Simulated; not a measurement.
# Ba2CuKO2, a composed functional: a self-consistent calculation at fixed positions

Program: an electronic-structure code (development build), plane waves with its own PAW datasets. The cell is a known structure type with other elements put in, at an estimated volume. It was generated, and needn't be a real material.

## Input

Lengths are in Å, energies in eV and positions fractional. Keys for the starting density, mixing and convergence are left out.

```yaml
crystal:
  lattice:
    - [4.316302, 0.0, 0.0]
    - [-2.158151, 3.738033, 0.0]
    - [-2.158151, 1.246011, 9.88652]
  atoms:
    - { symbol: Ba, position: [0.7475, 0.2525, 0.2425] }
    - { symbol: Ba, position: [0.2525, 0.7475, 0.7575] }
    - { symbol: Cu, position: [0.5, 0.5, 0.5], spin: 1.0 }
    - { symbol: K, position: [0.0, 0.0, 0.0] }
    - { symbol: O, position: [0.439, 0.561, 0.317] }
    - { symbol: O, position: [0.561, 0.439, 0.683] }
kpoints:
  mp_grid: { grid: [3, 3, 1], shift: [0, 0, 0] }
magnetization:
  spin_polarized: true
scf:
  occupations: { method: fermi_dirac, width: 0.0129 }
hamiltonian:
  pseudopotentials: { kind: paw }
  xc:
    exchange: pbe
    correlation: pbe
    exx: [{ coeff: 0.29, omega: 1.118 }, { coeff: 0.099 }]
basis:
  ecutwfc: 420
```

## Result

The hybrid ran on the mesh above. Its free energy and density were then corrected to a 5×5×2 mesh, by adding the change that a PBE run showed between the two meshes.

- Free energy: -21206.5788 eV per cell, -3534.4298 eV per atom (its zero depends on the PAW datasets)
- Valence electrons: 60
- k-points at the start of the run: 4
- Spin: collinear
- Total spin moment of the cell: about 0.5 μB

Electrons near each atom are the smooth valence density's integral over a sphere (radii in Å: Ba 1.40, Cu 1.40, K 1.40, O 0.95). The spheres may overlap, only waves up to 11 Å⁻¹ are summed, and the values aren't ionic charges. The spin moments are the program's own, from other spheres that don't overlap.

| Atom | Electrons | Spin moment, μB |
|---|---|---|
| Ba 1 | 7.41 | 0.02 |
| Ba 2 | 7.41 | 0.02 |
| Cu 3 | 19.15 | -0.01 |
| K 4 | 7.92 | 0.06 |
| O 5 | 5.67 | 0.00 |
| O 6 | 5.67 | 0.00 |

Long-wave Fourier components of the smooth valence density, as its integral over the cell times exp(-iG·r), in electrons:

| h k l | d, Å | Re | Im |
|---|---|---|---|
| 0 0 1 | 9.886 | -14.1 | 0.00 |
| 0 0 2 | 4.943 | 4.07 | 0.00 |
| 0 1 0 | 3.709 | -19.8 | 0.00 |
| 1 0 0 | 3.709 | -19.8 | 0.00 |
| 1 -1 -1 | 3.709 | -19.8 | 0.00 |
| 0 1 1 | 3.625 | 19.4 | 0.00 |
| 1 0 -1 | 3.625 | 19.4 | 0.00 |
| 1 -1 0 | 3.625 | 19.4 | 0.00 |
| 0 1 -1 | 3.338 | 29.1 | 0.00 |
| 1 0 1 | 3.338 | 29.1 | 0.00 |
| 1 -1 -2 | 3.338 | 29.1 | 0.00 |
| 0 0 3 | 3.296 | -1.39 | 0.00 |
| 0 1 2 | 3.163 | -6.98 | 0.00 |
| 1 0 -2 | 3.163 | -6.98 | 0.00 |

This state isn't known to be the ground state.
